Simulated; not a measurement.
# PaNa3F8, r2SCAN +U: a self-consistent calculation at fixed positions

Program: an electronic-structure code (development build), plane waves with its own PAW datasets. The cell matches entry 4337364 of the Crystallography Open Database, at 1.013 times its volume per atom.

## Input

Lengths are in Å, energies in eV and positions fractional. Keys for the starting density, mixing and convergence are left out.

```yaml
crystal:
  lattice:
    - [0.0, 5.464985, 0.0]
    - [5.464985, 0.0, 0.0]
    - [2.732493, 2.732493, -5.44751]
  atoms:
    - { symbol: Pa, position: [0.0, 0.0, 0.0] }
    - { symbol: Na, position: [0.25, 0.75, 0.5] }
    - { symbol: Na, position: [0.75, 0.25, 0.5] }
    - { symbol: Na, position: [0.5, 0.5, 0.0] }
    - { symbol: F, position: [0.35021, 0.35021, 0.76618] }
    - { symbol: F, position: [0.35021, 0.88361, 0.76618] }
    - { symbol: F, position: [0.88361, 0.88361, 0.76618] }
    - { symbol: F, position: [0.88361, 0.35021, 0.76618] }
    - { symbol: F, position: [0.64979, 0.11639, 0.23382] }
    - { symbol: F, position: [0.64979, 0.64979, 0.23382] }
    - { symbol: F, position: [0.11639, 0.64979, 0.23382] }
    - { symbol: F, position: [0.11639, 0.11639, 0.23382] }
kpoints:
  mp_grid: { grid: [4, 4, 4], shift: [0.0, 0.0, 0.5] }
magnetization:
  spin_polarized: false
scf:
  occupations: { method: fermi_dirac, width: 0.0172 }
  lower_state_search: "off"
hamiltonian:
  pseudopotentials: { kind: paw }
  xc: r2scan
  hubbard:
    projectors: all-electron-ortho-atomic
    sites: [{ species: Pa, l: f, u_eff: 7.81 }]
basis:
  ecutwfc: 500
```

## Result

- Free energy: -24617.7579 eV per cell, -2051.4798 eV per atom (its zero depends on the PAW datasets)
- Energy extrapolated to zero smearing: -24617.7579 eV per cell
- Valence electrons: 96
- k-points at the start of the run: 11
- Spin: not polarised

Electrons near each atom are the smooth valence density's integral over a sphere (radii in Å: Pa 1.40, Na 1.40, F 0.96). The spheres may overlap, only waves up to 11 Å⁻¹ are summed, and the values aren't ionic charges.

| Atom | Electrons |
|---|---|
| Pa 1 | 9.53 |
| Na 2 | 8.30 |
| Na 3 | 8.30 |
| Na 4 | 8.30 |
| F 5 | 6.78 |
| F 6 | 6.78 |
| F 7 | 6.78 |
| F 8 | 6.78 |
| F 9 | 6.78 |
| F 10 | 6.78 |
| F 11 | 6.78 |
| F 12 | 6.78 |

Eigenvalues of the Hubbard occupation matrices (for one spin):

- Pa 1 5f: 0.04 0.04 0.04 0.06 0.06 0.06 0.13

Long-wave Fourier components of the smooth valence density, as its integral over the cell times exp(-iG·r), in electrons:

| h k l | d, Å | Re | Im |
|---|---|---|---|
| 0 0 1 | 5.447 | 6.16 | 0.00 |
| 0 1 0 | 4.885 | 4.33 | 0.00 |
| 1 0 0 | 4.885 | 4.33 | 0.00 |
| 0 1 1 | 4.885 | 4.33 | 0.00 |
| 1 0 1 | 4.885 | 4.33 | 0.00 |
| 1 1 1 | 3.864 | -0.37 | 0.00 |
| 1 -1 0 | 3.864 | -0.37 | 0.00 |
| 1 1 0 | 3.152 | 25.4 | 0.00 |
| 1 -1 1 | 3.152 | 25.4 | 0.00 |
| 1 -1 -1 | 3.152 | 25.4 | 0.00 |
| 1 1 2 | 3.152 | 25.4 | 0.00 |
| 0 1 -1 | 3.025 | -4.95 | 0.00 |
| 1 0 -1 | 3.025 | -4.95 | 0.00 |
| 0 1 2 | 3.025 | -4.95 | 0.00 |

This state isn't known to be the ground state.
